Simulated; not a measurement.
# Cr2Sb4, PBE: a self-consistent calculation at fixed positions

Program: an electronic-structure code (development build), plane waves with its own PAW datasets. The cell is a known structure type with other elements put in, then strained and with its atoms displaced. It was generated, and needn't be a real material.

## Input

Lengths are in Å, energies in eV and positions fractional. Keys for the starting density, mixing and convergence are left out.

```yaml
crystal:
  lattice:
    - [0.09812, 2.736884, 4.788298]
    - [-0.036432, -5.348437, -0.067917]
    - [4.540693, 2.705893, 0.109249]
  atoms:
    - { symbol: Cr, position: [0.924388, 0.904045, 0.960201] }
    - { symbol: Cr, position: [0.521167, 0.23078, 0.42574] }
    - { symbol: Sb, position: [0.925834, 0.278745, 0.697167] }
    - { symbol: Sb, position: [0.030223, 0.683051, 0.327726] }
    - { symbol: Sb, position: [0.500124, 0.890499, 0.901801] }
    - { symbol: Sb, position: [0.503271, 0.633544, 0.176155] }
kpoints:
  mp_grid: { grid: [4, 5, 4], shift: [0.0, 0.5, 0.0] }
magnetization:
  spin_polarized: false
scf:
  occupations: { method: fermi_dirac }
  lower_state_search: "off"
hamiltonian:
  pseudopotentials: { kind: paw }
  xc: pbe
basis:
  ecutwfc: 420
```

## Result

- Free energy: -32685.8314 eV per cell, -5447.6386 eV per atom (its zero depends on the PAW datasets)
- Energy extrapolated to zero smearing: -32685.6911 eV per cell
- Valence electrons: 88
- k-points at the start of the run: 42
- Spin: not polarised

Electrons near each atom are the smooth valence density's integral over a sphere (radii in Å: Cr 1.40, Sb 1.40). The spheres may overlap, only waves up to 11 Å⁻¹ are summed, and the values aren't ionic charges.

| Atom | Electrons |
|---|---|
| Cr 1 | 13.55 |
| Cr 2 | 13.46 |
| Sb 3 | 13.27 |
| Sb 4 | 13.35 |
| Sb 5 | 13.69 |
| Sb 6 | 13.57 |

Long-wave Fourier components of the smooth valence density, as the integral over the cell of the density times exp(-iG·r), in electrons:

| h k l | d, Å | Re | Im |
|---|---|---|---|
| 1 0 0 | 4.751 | -2.73 | 10.3 |
| 0 0 1 | 4.520 | 6.30 | -5.29 |
| 1 -1 1 | 4.227 | -2.92 | 10.7 |
| 1 -1 0 | 4.131 | -5.71 | 2.58 |
| 0 1 0 | 4.115 | 5.25 | 9.69 |
| 0 1 -1 | 4.099 | -1.66 | 8.97 |
| 1 0 1 | 3.331 | -7.93 | 12.5 |
| 1 0 -1 | 3.222 | 4.12 | -6.53 |
| 1 -2 1 | 2.673 | 1.74 | -6.25 |
| 2 -1 1 | 2.663 | 4.83 | -2.04 |
| 2 -1 0 | 2.611 | -0.81 | -1.75 |
| 1 1 0 | 2.598 | 3.40 | 5.19 |
| 1 -1 2 | 2.572 | 23.0 | -17.1 |
| 1 1 -1 | 2.568 | -12.1 | -4.47 |

This state isn't known to be the ground state. Spin polarisation was switched off, and a magnetic state may lie much lower.
